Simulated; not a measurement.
# Tl6Al2, r2SCAN with spin-orbit coupling: a self-consistent calculation at fixed positions

Program: an electronic-structure code (development build), plane waves with its own PAW datasets. The cell is a known structure type with other elements put in, then strained and with its atoms displaced. It was generated, and needn't be a real material.

## Input

Lengths are in Å, energies in eV and positions fractional. Keys for the starting density, mixing and convergence are left out.

```yaml
crystal:
  lattice:
    - [0.024363, -0.145837, 6.385481]
    - [4.3996, -4.277576, 3.30214]
    - [4.260005, 4.162344, -3.27082]
  atoms:
    - { symbol: Tl, position: [0.184524, 0.991755, 0.962001] }
    - { symbol: Tl, position: [0.758761, 0.026895, 0.032992] }
    - { symbol: Tl, position: [0.705279, 0.502635, 0.804963] }
    - { symbol: Tl, position: [0.166191, 0.157002, 0.495062] }
    - { symbol: Tl, position: [0.371519, 0.45169, 0.148525] }
    - { symbol: Tl, position: [0.833878, 0.812894, 0.477438] }
    - { symbol: Al, position: [0.733994, 0.527829, 0.502389] }
    - { symbol: Al, position: [0.245271, 0.527587, 0.486376] }
kpoints:
  mp_grid: { grid: [4, 3, 3], shift: [0.5, 0.5, 0.5] }
magnetization:
  noncollinear: true
  spin_orbit: true
scf:
  occupations: { method: fermi_dirac }
hamiltonian:
  pseudopotentials: { kind: paw_fr }
  xc: r2scan
basis:
  ecutwfc: 500
```

## Result

- Free energy: -69629.7988 eV per cell, -8703.7248 eV per atom (its zero depends on the PAW datasets)
- Energy extrapolated to zero smearing: -69629.7440 eV per cell
- Valence electrons: 84
- k-points at the start of the run: 18
- Spin: spinor wavefunctions, with every site's spin moment under 0.01 μB

Electrons near each atom are the smooth valence density's integral over a sphere (radii in Å: Tl 1.40, Al 1.40). The spheres may overlap, only waves up to 11 Å⁻¹ are summed, and the values aren't ionic charges.

| Atom | Electrons |
|---|---|
| Tl 1 | 11.26 |
| Tl 2 | 11.28 |
| Tl 3 | 11.54 |
| Tl 4 | 11.31 |
| Tl 5 | 11.39 |
| Tl 6 | 11.52 |
| Al 7 | 2.57 |
| Al 8 | 2.17 |

Long-wave Fourier components of the smooth valence density, as its integral over the cell times exp(-iG·r), in electrons:

| h k l | d, Å | Re | Im |
|---|---|---|---|
| 0 1 0 | 6.068 | 6.57 | -2.67 |
| 0 0 1 | 5.907 | 5.72 | -0.17 |
| 1 1 -1 | 5.170 | -1.12 | 3.65 |
| 1 1 0 | 5.152 | 3.41 | -0.93 |
| 1 0 -1 | 5.120 | -0.69 | -3.10 |
| 1 0 0 | 4.948 | 4.80 | 3.24 |
| 0 1 1 | 4.329 | 1.63 | -5.80 |
| 0 1 -1 | 4.143 | 5.03 | -1.93 |
| 1 2 0 | 3.355 | -11.5 | -2.60 |
| 1 2 -1 | 3.315 | 30.5 | 0.49 |
| 1 0 -2 | 3.283 | 18.5 | -9.68 |
| 1 -1 -1 | 3.276 | -21.4 | 5.36 |
| 1 1 -2 | 3.253 | -21.2 | 5.90 |
| 1 1 1 | 3.240 | 31.2 | 3.37 |

This state isn't known to be the ground state.
